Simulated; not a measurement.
# NaK3F8, r2SCAN: a self-consistent calculation at fixed positions

Program: an electronic-structure code (development build), plane waves with its own PAW datasets. The cell is a known structure type with other elements put in, then strained and with its atoms displaced. It was generated, and needn't be a real material.

## Input

Lengths are in Å, energies in eV and positions fractional. Keys for the starting density, mixing and convergence are left out.

```yaml
crystal:
  lattice:
    - [-0.104721, 5.727186, -0.116384]
    - [5.68749, -0.104721, -0.098182]
    - [2.889423, 2.927447, -6.018974]
  atoms:
    - { symbol: Na, position: [0.001343, 0.00903, 0.002947] }
    - { symbol: K, position: [0.740459, 0.248472, 0.491531] }
    - { symbol: K, position: [0.22561, 0.771367, 0.481129] }
    - { symbol: F, position: [0.360921, 0.328641, 0.751823] }
    - { symbol: F, position: [0.330406, 0.860172, 0.809598] }
    - { symbol: F, position: [0.912712, 0.879966, 0.751503] }
    - { symbol: F, position: [0.857003, 0.357963, 0.7766] }
    - { symbol: F, position: [0.681287, 0.132938, 0.202393] }
    - { symbol: F, position: [0.635855, 0.628168, 0.252756] }
    - { symbol: F, position: [0.178335, 0.678146, 0.200736] }
    - { symbol: F, position: [0.126477, 0.13076, 0.238019] }
    - { symbol: K, position: [0.538235, 0.557836, 0.998039] }
kpoints:
  mp_grid: { grid: [4, 4, 3], shift: [0.5, 0.5, 0.5] }
magnetization:
  spin_polarized: false
scf:
  occupations: { method: fermi_dirac, width: 0.0679 }
  lower_state_search: "off"
hamiltonian:
  pseudopotentials: { kind: paw }
  xc: r2scan
basis:
  ecutwfc: 500
```

## Result

- Free energy: -12590.2547 eV per cell, -1049.1879 eV per atom (its zero depends on the PAW datasets)
- Energy extrapolated to zero smearing: -12590.0051 eV per cell
- Valence electrons: 92
- k-points at the start of the run: 24
- Spin: not polarised

Electrons near each atom are the smooth valence density's integral over a sphere (radii in Å: Na 1.40, K 1.40, F 0.96). The spheres may overlap, only waves up to 11 Å⁻¹ are summed, and the values aren't ionic charges.

| Atom | Electrons |
|---|---|
| Na 1 | 8.45 |
| K 2 | 7.91 |
| K 3 | 7.94 |
| F 4 | 6.51 |
| F 5 | 6.50 |
| F 6 | 6.57 |
| F 7 | 6.51 |
| F 8 | 6.52 |
| F 9 | 6.56 |
| F 10 | 6.53 |
| F 11 | 6.53 |
| K 12 | 8.03 |

Long-wave Fourier components of the smooth valence density, as its integral over the cell times exp(-iG·r), in electrons:

| h k l | d, Å | Re | Im |
|---|---|---|---|
| 0 0 1 | 5.905 | 8.77 | -1.28 |
| 1 0 1 | 5.233 | 2.01 | 1.58 |
| 0 1 1 | 5.192 | 4.79 | 2.84 |
| 1 0 0 | 5.068 | 4.29 | -0.17 |
| 0 1 0 | 5.052 | 5.36 | 1.61 |
| 1 -1 0 | 4.110 | 1.49 | -2.95 |
| 1 1 1 | 3.958 | 0.23 | -8.21 |
| 1 -1 1 | 3.380 | 22.3 | 3.43 |
| 1 1 2 | 3.371 | 26.7 | -1.18 |
| 1 -1 -1 | 3.367 | 12.8 | 2.51 |
| 1 0 2 | 3.307 | 1.04 | 0.09 |
| 0 1 2 | 3.290 | -1.66 | 2.45 |
| 1 1 0 | 3.210 | 29.7 | -4.74 |
| 0 1 -1 | 3.184 | 0.01 | 2.51 |

This state isn't known to be the ground state.
